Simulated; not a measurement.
# La4Co4Al2C2, PBE: a self-consistent calculation at fixed positions

Program: an electronic-structure code (development build), plane waves with its own PAW datasets. The cell is a slab in vacuum. It was generated, and needn't be a real material.

## Input

Lengths are in Å, energies in eV and positions fractional. Keys for the starting density, mixing and convergence are left out.

```yaml
crystal:
  lattice:
    - [4.313167, 0.0, 0.0]
    - [2.028936, 5.407593, 0.0]
    - [0.0, 0.0, 21.725192]
  atoms:
    - { symbol: La, position: [0.409197, 0.474152, 0.21599] }
    - { symbol: La, position: [0.095452, 0.128567, 0.443944] }
    - { symbol: La, position: [0.136312, 0.996167, 0.131038] }
    - { symbol: La, position: [0.816966, 0.651844, 0.358141] }
    - { symbol: Co, position: [0.9859, 0.276094, 0.012844] }
    - { symbol: Co, position: [0.681062, 0.923173, 0.240596] }
    - { symbol: Co, position: [0.85749, 0.544995, 0.105877] }
    - { symbol: Co, position: [0.55114, 0.199029, 0.335944] }
    - { symbol: Al, position: [0.43005, 0.405154, 0.059247] }
    - { symbol: Al, position: [0.108455, 0.067059, 0.287581] }
    - { symbol: C, position: [0.771876, 0.734933, 0.174511] }
    - { symbol: C, position: [0.464257, 0.3829, 0.40286] }
kpoints:
  mp_grid: { grid: [5, 4, 1], shift: [0.5, 0.5, 0.0] }
magnetization:
  spin_polarized: false
scf:
  occupations: { method: gaussian, width: 0.0129 }
  lower_state_search: "off"
hamiltonian:
  pseudopotentials: { kind: paw }
  xc: pbe
basis:
  ecutwfc: 420
```

## Result

- Free energy: -47079.7941 eV per cell, -3923.3162 eV per atom (its zero depends on the PAW datasets)
- Energy extrapolated to zero smearing: -47079.7935 eV per cell
- Valence electrons: 126
- k-points at the start of the run: 10
- Spin: not polarised

Electrons near each atom are the smooth valence density's integral over a sphere (radii in Å: La 1.40, Co 1.39, Al 1.40, C 1.06). The spheres may overlap, only waves up to 11 Å⁻¹ are summed, and the values aren't ionic charges.

| Atom | Electrons |
|---|---|
| La 1 | 8.25 |
| La 2 | 8.21 |
| La 3 | 8.23 |
| La 4 | 8.24 |
| Co 5 | 16.33 |
| Co 6 | 17.19 |
| Co 7 | 17.01 |
| Co 8 | 17.17 |
| Al 9 | 2.12 |
| Al 10 | 2.23 |
| C 11 | 3.94 |
| C 12 | 3.68 |

Long-wave Fourier components of the smooth valence density, as its integral over the cell times exp(-iG·r), in electrons:

| h k l | d, Å | Re | Im |
|---|---|---|---|
| 0 0 1 | 21.725 | 15.8 | -83.4 |
| 0 0 2 | 10.863 | -9.74 | -3.96 |
| 0 0 3 | 7.242 | 13.4 | -17.2 |
| 0 0 4 | 5.431 | -3.68 | -7.59 |
| 0 1 0 | 5.408 | -0.80 | -19.3 |
| 0 1 1 | 5.247 | -15.6 | -4.37 |
| 0 1 -1 | 5.247 | -12.4 | 4.44 |
| 0 1 2 | 4.841 | 2.80 | -9.03 |
| 0 1 -2 | 4.841 | -31.1 | -32.1 |
| 0 0 5 | 4.345 | 5.76 | -1.77 |
| 0 1 3 | 4.333 | -11.7 | -8.78 |
| 0 1 -3 | 4.333 | 10.2 | -46.4 |
| 1 0 0 | 4.038 | 6.94 | 25.4 |
| 1 1 0 | 3.973 | -20.6 | -4.06 |

This state isn't known to be the ground state.
